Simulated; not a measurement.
# Na4HgP2, a composed functional: a self-consistent calculation at fixed positions

Program: an electronic-structure code (development build), plane waves with its own PAW datasets. The cell is disordered. It was generated, and needn't be a real material.

## Input

Lengths are in Å, energies in eV and positions fractional. Keys for the starting density, mixing and convergence are left out.

```yaml
crystal:
  lattice:
    - [6.366863, 0.868959, 0.696765]
    - [-1.408636, 5.829549, 0.751146]
    - [0.075218, 0.055887, 5.392248]
  atoms:
    - { symbol: Na, position: [0.219829, 0.527398, 0.701693] }
    - { symbol: Na, position: [0.725821, 0.395815, 0.063159] }
    - { symbol: Hg, position: [0.394355, 0.744424, 0.143014] }
    - { symbol: P, position: [0.961592, 0.786483, 0.369531] }
    - { symbol: P, position: [0.243118, 0.230958, 0.297797] }
    - { symbol: Na, position: [0.558759, 0.997751, 0.56719] }
    - { symbol: Na, position: [0.003208, 0.994426, 0.834343] }
kpoints:
  mp_grid: { grid: [3, 3, 4], shift: [0.0, 0.0, 0.5] }
magnetization:
  spin_polarized: false
scf:
  occupations: { method: fermi_dirac }
  lower_state_search: "off"
hamiltonian:
  pseudopotentials: { kind: paw }
  xc: { exchange: pbe, correlation: lyp }
basis:
  ecutwfc: 420
```

## Result

- Free energy: -21262.2390 eV per cell, -3037.4627 eV per atom (its zero depends on the PAW datasets)
- Energy extrapolated to zero smearing: -21262.2130 eV per cell
- Valence electrons: 66
- k-points at the start of the run: 18
- Spin: not polarised

Electrons near each atom are the smooth valence density's integral over a sphere (radii in Å: Na 1.40, Hg 1.40, P 1.39). The spheres may overlap, only waves up to 11 Å⁻¹ are summed, and the values aren't ionic charges.

| Atom | Electrons |
|---|---|
| Na 1 | 8.26 |
| Na 2 | 8.17 |
| Hg 3 | 18.52 |
| P 4 | 4.10 |
| P 5 | 4.05 |
| Na 6 | 8.25 |
| Na 7 | 8.25 |

Long-wave Fourier components of the smooth valence density, as its integral over the cell times exp(-iG·r), in electrons:

| h k l | d, Å | Re | Im |
|---|---|---|---|
| 1 0 0 | 6.380 | -9.00 | -11.4 |
| 0 1 0 | 5.959 | 2.59 | 14.5 |
| 0 0 1 | 5.297 | 8.58 | -5.24 |
| 1 -1 0 | 4.601 | -10.2 | 12.7 |
| 1 0 1 | 4.378 | -2.45 | 13.6 |
| 0 1 1 | 4.275 | 0.94 | 8.45 |
| 1 1 0 | 4.145 | 12.3 | -4.16 |
| 1 0 -1 | 3.828 | -0.32 | -11.4 |
| 0 1 -1 | 3.704 | -14.4 | -0.43 |
| 1 1 1 | 3.610 | 4.07 | -20.8 |
| 1 -1 -1 | 3.495 | 2.82 | -7.46 |
| 1 -1 1 | 3.452 | -1.52 | 4.12 |
| 2 0 0 | 3.190 | 2.18 | 4.07 |
| 1 1 -1 | 3.002 | 34.7 | -12.0 |

This state isn't known to be the ground state.
